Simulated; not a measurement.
# La2OI2, LDA: a self-consistent calculation at fixed positions

Program: an electronic-structure code (development build), plane waves with its own PAW datasets. The cell is a crystal's, with a point defect. It was generated, and needn't be a real material.

## Input

Lengths are in Å, energies in eV and positions fractional. Keys for the starting density, mixing and convergence are left out.

```yaml
crystal:
  lattice:
    - [4.104174, -0.007803, 0.000572]
    - [-0.007803, 4.075071, -0.014579]
    - [0.001261, -0.032106, 8.995135]
  atoms:
    - { symbol: La, position: [0.055455, 0.503397, 0.139873] }
    - { symbol: La, position: [0.478688, 0.977885, 0.882113] }
    - { symbol: O, position: [0.996245, 0.981675, 0.992654] }
    - { symbol: I, position: [0.019423, 0.465783, 0.663289] }
    - { symbol: I, position: [0.519472, 0.991817, 0.350695] }
kpoints:
  mp_grid: { grid: [5, 5, 2], shift: [0.5, 0.5, 0.5] }
magnetization:
  spin_polarized: false
scf:
  occupations: { method: fermi_dirac, width: 0.0968 }
  lower_state_search: "off"
hamiltonian:
  pseudopotentials: { kind: paw }
  xc: lda
basis:
  ecutwfc: 420
```

## Result

- Free energy: -27426.7431 eV per cell, -5485.3486 eV per atom (its zero depends on the PAW datasets)
- Energy extrapolated to zero smearing: -27426.7140 eV per cell
- Valence electrons: 62
- k-points at the start of the run: 25
- Spin: not polarised

Electrons near each atom are the smooth valence density's integral over a sphere (radii in Å: La 1.40, O 0.95, I 1.40). The spheres may overlap, only waves up to 11 Å⁻¹ are summed, and the values aren't ionic charges.

| Atom | Electrons |
|---|---|
| La 1 | 8.22 |
| La 2 | 8.31 |
| O 3 | 5.70 |
| I 4 | 15.11 |
| I 5 | 15.11 |

Long-wave Fourier components of the smooth valence density, as its integral over the cell times exp(-iG·r), in electrons:

| h k l | d, Å | Re | Im |
|---|---|---|---|
| 0 0 1 | 8.995 | 1.42 | 0.16 |
| 0 0 2 | 4.497 | -5.26 | 1.45 |
| 1 0 0 | 4.104 | 4.72 | -2.75 |
| 0 1 0 | 4.075 | 5.19 | -0.48 |
| 1 0 1 | 3.734 | 6.52 | 10.7 |
| 1 0 -1 | 3.733 | 3.49 | -14.1 |
| 0 1 -1 | 3.722 | 2.12 | 13.7 |
| 0 1 1 | 3.702 | 6.59 | -9.33 |
| 1 0 2 | 3.032 | -1.38 | -25.5 |
| 1 0 -2 | 3.031 | 4.78 | 26.6 |
| 0 1 -2 | 3.031 | 10.0 | -25.7 |
| 0 1 2 | 3.009 | 4.08 | 28.3 |
| 0 0 3 | 2.998 | 18.2 | -0.70 |
| 1 -1 0 | 2.897 | -21.6 | 5.71 |

This state isn't known to be the ground state.
